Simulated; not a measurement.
# K2S8Ce2Si2, PBE: a self-consistent calculation at fixed positions

Program: an electronic-structure code (development build), plane waves with its own PAW datasets. The cell is strained, with displaced atoms. It was generated, and needn't be a real material.

## Input

Lengths are in Å, energies in eV and positions fractional. Keys for the starting density, mixing and convergence are left out.

```yaml
crystal:
  lattice:
    - [6.315806, -0.000221, 0.001495]
    - [-0.000223, 6.379592, -0.002501]
    - [-2.530107, -0.003051, 8.007461]
  atoms:
    - { symbol: K, position: [0.722205, 0.24895, 0.932197] }
    - { symbol: K, position: [0.265544, 0.75021, 0.064894] }
    - { symbol: S, position: [0.006136, 0.008101, 0.276985] }
    - { symbol: S, position: [0.00408, 0.502661, 0.733492] }
    - { symbol: S, position: [0.000135, 0.001736, 0.732728] }
    - { symbol: S, position: [0.999303, 0.496199, 0.272874] }
    - { symbol: Ce, position: [0.776979, 0.246446, 0.450838] }
    - { symbol: Ce, position: [0.21927, 0.744244, 0.545735] }
    - { symbol: Si, position: [0.217743, 0.240475, 0.315126] }
    - { symbol: Si, position: [0.78804, 0.745189, 0.681288] }
    - { symbol: S, position: [0.412963, 0.247096, 0.171094] }
    - { symbol: S, position: [0.59106, 0.750797, 0.839075] }
    - { symbol: S, position: [0.392414, 0.256658, 0.561453] }
    - { symbol: S, position: [0.600302, 0.742747, 0.442969] }
kpoints:
  mp_grid: { grid: [3, 3, 3], shift: [0.5, 0.5, 0.0] }
magnetization:
  spin_polarized: false
scf:
  occupations: { method: fermi_dirac }
  lower_state_search: "off"
hamiltonian:
  pseudopotentials: { kind: paw }
  xc: pbe
basis:
  ecutwfc: 420
```

## Result

- Free energy: -24732.9722 eV per cell, -1766.6409 eV per atom (its zero depends on the PAW datasets)
- Energy extrapolated to zero smearing: -24732.6458 eV per cell
- Valence electrons: 98
- k-points at the start of the run: 14
- Spin: not polarised

Electrons near each atom are the smooth valence density's integral over a sphere (radii in Å: K 1.40, S 1.32, Ce 1.40, Si 1.40). The spheres may overlap, only waves up to 11 Å⁻¹ are summed, and the values aren't ionic charges.

| Atom | Electrons |
|---|---|
| K 1 | 7.84 |
| K 2 | 7.84 |
| S 3 | 5.68 |
| S 4 | 5.60 |
| S 5 | 5.55 |
| S 6 | 5.56 |
| Ce 7 | 9.36 |
| Ce 8 | 9.36 |
| Si 9 | 4.91 |
| Si 10 | 4.72 |
| S 11 | 5.60 |
| S 12 | 5.50 |
| S 13 | 5.54 |
| S 14 | 5.58 |

Long-wave Fourier components of the smooth valence density, as its integral over the cell times exp(-iG·r), in electrons:

| h k l | d, Å | Re | Im |
|---|---|---|---|
| 0 0 1 | 8.008 | -14.9 | -0.03 |
| 0 1 0 | 6.380 | -0.32 | -0.34 |
| 1 0 0 | 6.023 | 6.05 | -0.43 |
| 1 0 -1 | 5.709 | 3.15 | 0.21 |
| 0 1 -1 | 4.992 | 9.01 | 0.58 |
| 0 1 1 | 4.988 | -8.15 | -0.07 |
| 1 -1 0 | 4.380 | -13.6 | -0.25 |
| 1 1 0 | 4.379 | 13.9 | 0.55 |
| 1 1 -1 | 4.255 | 1.28 | 0.10 |
| 1 -1 -1 | 4.254 | -1.12 | -0.70 |
| 1 0 1 | 4.239 | -10.7 | 0.23 |
| 0 0 2 | 4.004 | 3.94 | 1.19 |
| 1 0 -2 | 3.923 | 4.75 | -0.03 |
| 1 -1 1 | 3.532 | -4.29 | -0.38 |

This state isn't known to be the ground state.
